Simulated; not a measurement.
# Tb2Ag2Sb4, a composed functional: a self-consistent calculation at fixed positions

Program: an electronic-structure code (development build), plane waves with its own PAW datasets. The cell is a known structure type with other elements put in, then strained and with its atoms displaced. It was generated, and needn't be a real material.

## Input

Lengths are in Å, energies in eV and positions fractional. Keys for the starting density, mixing and convergence are left out.

```yaml
crystal:
  lattice:
    - [4.25835, 0.046343, -0.11166]
    - [0.046343, 4.365717, -0.015748]
    - [-0.259401, -0.036586, 10.350958]
  atoms:
    - { symbol: Tb, position: [0.277681, 0.210456, 0.761239] }
    - { symbol: Tb, position: [0.762524, 0.786633, 0.260755] }
    - { symbol: Ag, position: [0.78516, 0.249016, 0.014499] }
    - { symbol: Ag, position: [0.225479, 0.757215, 0.003625] }
    - { symbol: Sb, position: [0.764735, 0.29935, 0.477617] }
    - { symbol: Sb, position: [0.261953, 0.750704, 0.504808] }
    - { symbol: Sb, position: [0.2463, 0.284876, 0.164472] }
    - { symbol: Sb, position: [0.770457, 0.721281, 0.816997] }
kpoints:
  mp_grid: { grid: [4, 4, 2], shift: [0.0, 0.0, 0.5] }
magnetization:
  spin_polarized: false
scf:
  occupations: { method: fermi_dirac }
  lower_state_search: standard
hamiltonian:
  pseudopotentials: { kind: paw }
  xc: { exchange: r2scan, correlation: pbesol }
basis:
  ecutwfc: 500
```

## Result

- Free energy: -61189.1572 eV per cell, -7648.6447 eV per atom (its zero depends on the PAW datasets)
- Energy extrapolated to zero smearing: -61189.0690 eV per cell
- Valence electrons: 136
- k-points at the start of the run: 16
- Spin: not polarised

Electrons near each atom are the smooth valence density's integral over a sphere (radii in Å: Tb 1.40, Ag 1.40, Sb 1.40). The spheres may overlap, only waves up to 11 Å⁻¹ are summed, and the values aren't ionic charges.

| Atom | Electrons |
|---|---|
| Tb 1 | 16.76 |
| Tb 2 | 16.79 |
| Ag 3 | 18.29 |
| Ag 4 | 18.25 |
| Sb 5 | 13.16 |
| Sb 6 | 13.14 |
| Sb 7 | 13.42 |
| Sb 8 | 13.31 |

Long-wave Fourier components of the smooth valence density, as its integral over the cell times exp(-iG·r), in electrons:

| h k l | d, Å | Re | Im |
|---|---|---|---|
| 0 0 1 | 10.340 | 21.3 | -2.88 |
| 0 0 2 | 5.170 | 11.5 | 1.62 |
| 0 1 0 | 4.365 | -0.25 | 0.72 |
| 1 0 0 | 4.253 | 6.28 | -0.09 |
| 0 1 -1 | 4.030 | -3.09 | -4.48 |
| 0 1 1 | 4.012 | 7.10 | -2.55 |
| 1 0 -1 | 4.006 | -5.16 | -0.26 |
| 1 0 1 | 3.865 | 16.5 | -6.05 |
| 0 0 3 | 3.447 | -11.1 | -11.2 |
| 1 0 -2 | 3.370 | 22.7 | -2.93 |
| 0 1 -2 | 3.346 | 8.34 | -1.38 |
| 0 1 2 | 3.325 | -19.8 | -0.40 |
| 1 0 2 | 3.205 | -11.3 | -2.41 |
| 1 1 0 | 3.079 | 1.94 | -1.66 |

This state isn't known to be the ground state.
